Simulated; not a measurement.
# Lu6P2O8, a composed functional: a self-consistent calculation at fixed positions

Program: an electronic-structure code (development build), plane waves with its own PAW datasets. The cell is a known structure type with other elements put in, then strained and with its atoms displaced. It was generated, and needn't be a real material.

## Input

Lengths are in Å, energies in eV and positions fractional. Keys for the starting density, mixing and convergence are left out.

```yaml
crystal:
  lattice:
    - [6.941063, -0.039465, -0.050105]
    - [-0.033814, 5.980431, 0.00533]
    - [-0.039784, 0.00494, 5.567374]
  atoms:
    - { symbol: Lu, position: [0.246105, 0.32459, 0.977549] }
    - { symbol: Lu, position: [0.25614, 0.672574, 0.477188] }
    - { symbol: Lu, position: [0.746404, 0.310163, 0.996215] }
    - { symbol: Lu, position: [0.744399, 0.671101, 0.471251] }
    - { symbol: Lu, position: [0.504056, 0.840081, 0.99116] }
    - { symbol: Lu, position: [0.005721, 0.159067, 0.488074] }
    - { symbol: P, position: [0.006814, 0.82711, 0.992315] }
    - { symbol: P, position: [0.50135, 0.160742, 0.500945] }
    - { symbol: O, position: [0.208145, 0.684995, 0.898558] }
    - { symbol: O, position: [0.292784, 0.317179, 0.398339] }
    - { symbol: O, position: [0.789638, 0.684201, 0.905997] }
    - { symbol: O, position: [0.714474, 0.325221, 0.391142] }
    - { symbol: O, position: [0.002277, 0.115889, 0.9051] }
    - { symbol: O, position: [0.497589, 0.902284, 0.410462] }
    - { symbol: O, position: [0.5037, 0.177955, 0.820233] }
    - { symbol: O, position: [0.003187, 0.807512, 0.310664] }
kpoints:
  mp_grid: { grid: [3, 3, 3], shift: [0.5, 0.5, 0.0] }
magnetization:
  spin_polarized: false
scf:
  occupations: { method: fermi_dirac }
  lower_state_search: "off"
hamiltonian:
  pseudopotentials: { kind: paw }
  xc: { exchange: slater, correlation: lda }
basis:
  ecutwfc: 420
```

## Result

- Free energy: -92857.8541 eV per cell, -5803.6159 eV per atom (its zero depends on the PAW datasets)
- Energy extrapolated to zero smearing: -92857.6359 eV per cell
- Valence electrons: 208
- k-points at the start of the run: 14
- Spin: not polarised

Electrons near each atom are the smooth valence density's integral over a sphere (radii in Å: Lu 1.40, P 1.39, O 0.95). The spheres may overlap, only waves up to 11 Å⁻¹ are summed, and the values aren't ionic charges.

| Atom | Electrons |
|---|---|
| Lu 1 | 23.18 |
| Lu 2 | 23.19 |
| Lu 3 | 23.23 |
| Lu 4 | 23.17 |
| Lu 5 | 23.11 |
| Lu 6 | 23.06 |
| P 7 | 6.26 |
| P 8 | 6.39 |
| O 9 | 5.74 |
| O 10 | 5.71 |
| O 11 | 5.69 |
| O 12 | 5.72 |
| O 13 | 5.76 |
| O 14 | 5.85 |
| O 15 | 5.82 |
| O 16 | 5.79 |

Long-wave Fourier components of the smooth valence density, as its integral over the cell times exp(-iG·r), in electrons:

| h k l | d, Å | Re | Im |
|---|---|---|---|
| 1 0 0 | 6.940 | -1.56 | -0.43 |
| 0 1 0 | 5.980 | -7.95 | -1.21 |
| 0 0 1 | 5.567 | 0.89 | -4.11 |
| 1 -1 0 | 4.556 | -0.25 | 24.2 |
| 1 1 0 | 4.505 | -0.10 | -22.2 |
| 1 0 -1 | 4.373 | -28.2 | 4.66 |
| 1 0 1 | 4.312 | -21.6 | -1.11 |
| 0 1 1 | 4.078 | 9.37 | -24.8 |
| 0 1 -1 | 4.071 | -5.11 | -28.9 |
| 1 -1 -1 | 3.544 | -14.5 | 1.66 |
| 1 1 -1 | 3.516 | -12.8 | 6.64 |
| 1 -1 1 | 3.507 | -18.0 | 0.46 |
| 1 1 1 | 3.488 | -16.2 | 0.13 |
| 2 0 0 | 3.470 | -30.2 | -4.32 |

This state isn't known to be the ground state.
